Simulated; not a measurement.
# ZnB7P8, r2SCAN: a self-consistent calculation at fixed positions

Program: an electronic-structure code (development build), plane waves with its own PAW datasets. The cell is a crystal's, with a point defect. It was generated, and needn't be a real material.

## Input

Lengths are in Å, energies in eV and positions fractional. Keys for the starting density, mixing and convergence are left out.

```yaml
crystal:
  lattice:
    - [0.0, 4.52402183, 4.52402183]
    - [4.52402183, 0.0, 4.52402183]
    - [4.52402183, 4.52402183, 0.0]
  atoms:
    - { symbol: Zn, position: [0.0, 0.0, 0.0] }
    - { symbol: B, position: [0.0, 0.0, 0.5] }
    - { symbol: B, position: [0.0, 0.5, 0.0] }
    - { symbol: B, position: [0.0, 0.5, 0.5] }
    - { symbol: B, position: [0.5, 0.0, 0.0] }
    - { symbol: B, position: [0.5, 0.0, 0.5] }
    - { symbol: B, position: [0.5, 0.5, 0.0] }
    - { symbol: B, position: [0.5, 0.5, 0.5] }
    - { symbol: P, position: [0.125, 0.125, 0.125], spin: 0.25 }
    - { symbol: P, position: [0.125, 0.125, 0.625], spin: 0.25 }
    - { symbol: P, position: [0.125, 0.625, 0.125], spin: 0.25 }
    - { symbol: P, position: [0.125, 0.625, 0.625] }
    - { symbol: P, position: [0.625, 0.125, 0.125], spin: 0.25 }
    - { symbol: P, position: [0.625, 0.125, 0.625] }
    - { symbol: P, position: [0.625, 0.625, 0.125] }
    - { symbol: P, position: [0.625, 0.625, 0.625] }
kpoints:
  mp_grid: { grid: [4, 4, 4], shift: [0.0, 0.0, 0.0] }
magnetization:
  spin_polarized: true
scf:
  occupations: { method: gaussian, width: 0.0614 }
hamiltonian:
  pseudopotentials: { kind: paw }
  xc: r2scan
basis:
  ecutwfc: 500
```

## Result

- Free energy: -10497.3153 eV per cell, -656.0822 eV per atom (its zero depends on the PAW datasets)
- Energy extrapolated to zero smearing: -10497.3141 eV per cell
- Valence electrons: 73
- k-points at the start of the run: 8
- Spin: collinear, with every site's spin moment under 0.01 μB

Electrons near each atom are the smooth valence density's integral over a sphere (radii in Å: Zn 1.40, B 1.15, P 1.39). The spheres may overlap, only waves up to 11 Å⁻¹ are summed, and the values aren't ionic charges.

| Atom | Electrons |
|---|---|
| Zn 1 | 13.39 |
| B 2 | 3.31 |
| B 3 | 3.31 |
| B 4 | 3.31 |
| B 5 | 3.31 |
| B 6 | 3.31 |
| B 7 | 3.31 |
| B 8 | 3.29 |
| P 9 | 5.50 |
| P 10 | 5.50 |
| P 11 | 5.50 |
| P 12 | 5.23 |
| P 13 | 5.50 |
| P 14 | 5.23 |
| P 15 | 5.23 |
| P 16 | 5.23 |

Long-wave Fourier components of the smooth valence density, as its integral over the cell times exp(-iG·r), in electrons:

| h k l | d, Å | Re | Im |
|---|---|---|---|
| 0 0 1 | 5.224 | 8.24 | -0.06 |
| 0 1 0 | 5.224 | 8.24 | -0.06 |
| 1 0 0 | 5.224 | 8.24 | -0.06 |
| 1 1 1 | 5.224 | 8.24 | 0.06 |
| 0 1 1 | 4.524 | 7.96 | 0.00 |
| 1 0 1 | 4.524 | 7.96 | 0.00 |
| 1 1 0 | 4.524 | 7.96 | 0.00 |
| 0 1 -1 | 3.199 | 7.25 | 0.00 |
| 1 0 -1 | 3.199 | 7.25 | 0.00 |
| 1 1 2 | 3.199 | 7.25 | 0.00 |
| 1 2 1 | 3.199 | 7.25 | 0.00 |
| 1 -1 0 | 3.199 | 7.25 | 0.00 |
| 2 1 1 | 3.199 | 7.25 | 0.00 |
| 0 1 2 | 2.728 | 6.74 | 0.00 |

This state isn't known to be the ground state.
